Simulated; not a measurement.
# Ge2Ir2Cr2, r2SCAN: a self-consistent calculation at fixed positions

Program: an electronic-structure code (development build), plane waves with its own PAW datasets. The cell is a known structure type with other elements put in, then strained and with its atoms displaced. It was generated, and needn't be a real material.

## Input

Lengths are in Å, energies in eV and positions fractional. Keys for the starting density, mixing and convergence are left out.

```yaml
crystal:
  lattice:
    - [4.196479, 0.013667, 0.028193]
    - [-2.086403, 3.682757, 0.00652]
    - [0.035449, 0.029932, 5.314843]
  atoms:
    - { symbol: Ge, position: [0.330544, 0.657943, 0.763776] }
    - { symbol: Ge, position: [0.679032, 0.330516, 0.241182] }
    - { symbol: Ir, position: [0.329062, 0.687798, 0.248747] }
    - { symbol: Ir, position: [0.654713, 0.320352, 0.735732] }
    - { symbol: Cr, position: [0.999946, 0.000141, 0.990279] }
    - { symbol: Cr, position: [0.019778, 0.005318, 0.518618] }
kpoints:
  mp_grid: { grid: [5, 5, 4], shift: [0.5, 0.5, 0.5] }
magnetization:
  spin_polarized: false
scf:
  occupations: { method: fermi_dirac, width: 0.0186 }
  lower_state_search: "off"
hamiltonian:
  pseudopotentials: { kind: paw }
  xc: r2scan
basis:
  ecutwfc: 500
```

## Result

- Free energy: -39267.5406 eV per cell, -6544.5901 eV per atom (its zero depends on the PAW datasets)
- Energy extrapolated to zero smearing: -39267.5351 eV per cell
- Valence electrons: 90
- k-points at the start of the run: 50
- Spin: not polarised

Electrons near each atom are the smooth valence density's integral over a sphere (radii in Å: Ge 1.40, Ir 1.40, Cr 1.40). The spheres may overlap, only waves up to 11 Å⁻¹ are summed, and the values aren't ionic charges.

| Atom | Electrons |
|---|---|
| Ge 1 | 13.57 |
| Ge 2 | 13.54 |
| Ir 3 | 16.35 |
| Ir 4 | 16.40 |
| Cr 5 | 13.49 |
| Cr 6 | 13.47 |

Long-wave Fourier components of the smooth valence density, as its integral over the cell times exp(-iG·r), in electrons:

| h k l | d, Å | Re | Im |
|---|---|---|---|
| 0 0 1 | 5.314 | 0.64 | 2.07 |
| 0 1 0 | 3.689 | 0.52 | -0.52 |
| 1 0 0 | 3.658 | -1.05 | -1.65 |
| 1 -1 0 | 3.638 | -3.56 | -1.24 |
| 0 1 1 | 3.047 | 1.63 | 2.11 |
| 1 0 1 | 3.037 | 0.10 | 0.42 |
| 0 1 -1 | 3.015 | -2.15 | 0.78 |
| 1 -1 1 | 3.010 | -0.10 | 6.13 |
| 1 -1 -1 | 2.993 | -0.29 | -2.09 |
| 1 0 -1 | 2.989 | -0.30 | -0.23 |
| 0 0 2 | 2.657 | -18.4 | -2.10 |
| 0 1 2 | 2.168 | 24.2 | -0.69 |
| 1 0 2 | 2.167 | 30.3 | -1.04 |
| 1 -1 2 | 2.152 | 26.2 | -0.87 |

This state isn't known to be the ground state.
